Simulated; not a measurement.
# Gd2O2I2, r2SCAN: a self-consistent calculation at fixed positions

Program: an electronic-structure code (development build), plane waves with its own PAW datasets. The cell is a known structure type with other elements put in, then strained and with its atoms displaced. It was generated, and needn't be a real material.

## Input

Lengths are in Å, energies in eV and positions fractional. Keys for the starting density, mixing and convergence are left out.

```yaml
crystal:
  lattice:
    - [4.443736, 0.045637, 0.014316]
    - [0.045637, 4.369998, -0.006999]
    - [0.024164, -0.011813, 7.339601]
  atoms:
    - { symbol: Gd, position: [0.018683, 0.47858, 0.186197] }
    - { symbol: Gd, position: [0.443889, 0.02939, 0.844022] }
    - { symbol: O, position: [0.001336, 0.950026, 0.96182] }
    - { symbol: O, position: [0.557775, 0.507124, 0.02888] }
    - { symbol: I, position: [0.030719, 0.480003, 0.653987] }
    - { symbol: I, position: [0.563329, 0.000976, 0.37718] }
kpoints:
  mp_grid: { grid: [4, 4, 3], shift: [0.5, 0.5, 0.0] }
magnetization:
  spin_polarized: false
scf:
  occupations: { method: fermi_dirac }
  lower_state_search: standard
hamiltonian:
  pseudopotentials: { kind: paw }
  xc: r2scan
basis:
  ecutwfc: 500
```

## Result

- Free energy: -34877.8176 eV per cell, -5812.9696 eV per atom (its zero depends on the PAW datasets)
- Energy extrapolated to zero smearing: -34877.6230 eV per cell
- Valence electrons: 82
- k-points at the start of the run: 24
- Spin: not polarised

Electrons near each atom are the smooth valence density's integral over a sphere (radii in Å: Gd 1.40, O 0.95, I 1.40). The spheres may overlap, only waves up to 11 Å⁻¹ are summed, and the values aren't ionic charges.

| Atom | Electrons |
|---|---|
| Gd 1 | 15.61 |
| Gd 2 | 15.70 |
| O 3 | 5.59 |
| O 4 | 5.57 |
| I 5 | 15.18 |
| I 6 | 15.16 |

Long-wave Fourier components of the smooth valence density, as the integral over the cell of the density times exp(-iG·r), in electrons:

| h k l | d, Å | Re | Im |
|---|---|---|---|
| 0 0 1 | 7.340 | 6.79 | 0.86 |
| 1 0 0 | 4.443 | 1.85 | -1.76 |
| 0 1 0 | 4.369 | -0.29 | -4.07 |
| 1 0 1 | 3.812 | 7.62 | -4.50 |
| 1 0 -1 | 3.790 | -7.95 | -1.90 |
| 0 1 -1 | 3.760 | -1.38 | -4.39 |
| 0 1 1 | 3.749 | 1.05 | 5.95 |
| 0 0 2 | 3.670 | -7.59 | 3.81 |
| 1 1 0 | 3.148 | -33.0 | 2.37 |
| 1 -1 0 | 3.083 | -30.2 | 1.48 |
| 1 1 1 | 2.896 | 13.4 | -5.06 |
| 1 1 -1 | 2.891 | 7.93 | -4.15 |
| 1 -1 1 | 2.850 | 17.9 | -8.27 |
| 1 0 2 | 2.838 | -9.45 | -25.7 |

This state isn't known to be the ground state. Spin polarisation was switched off, and a magnetic state may lie much lower.
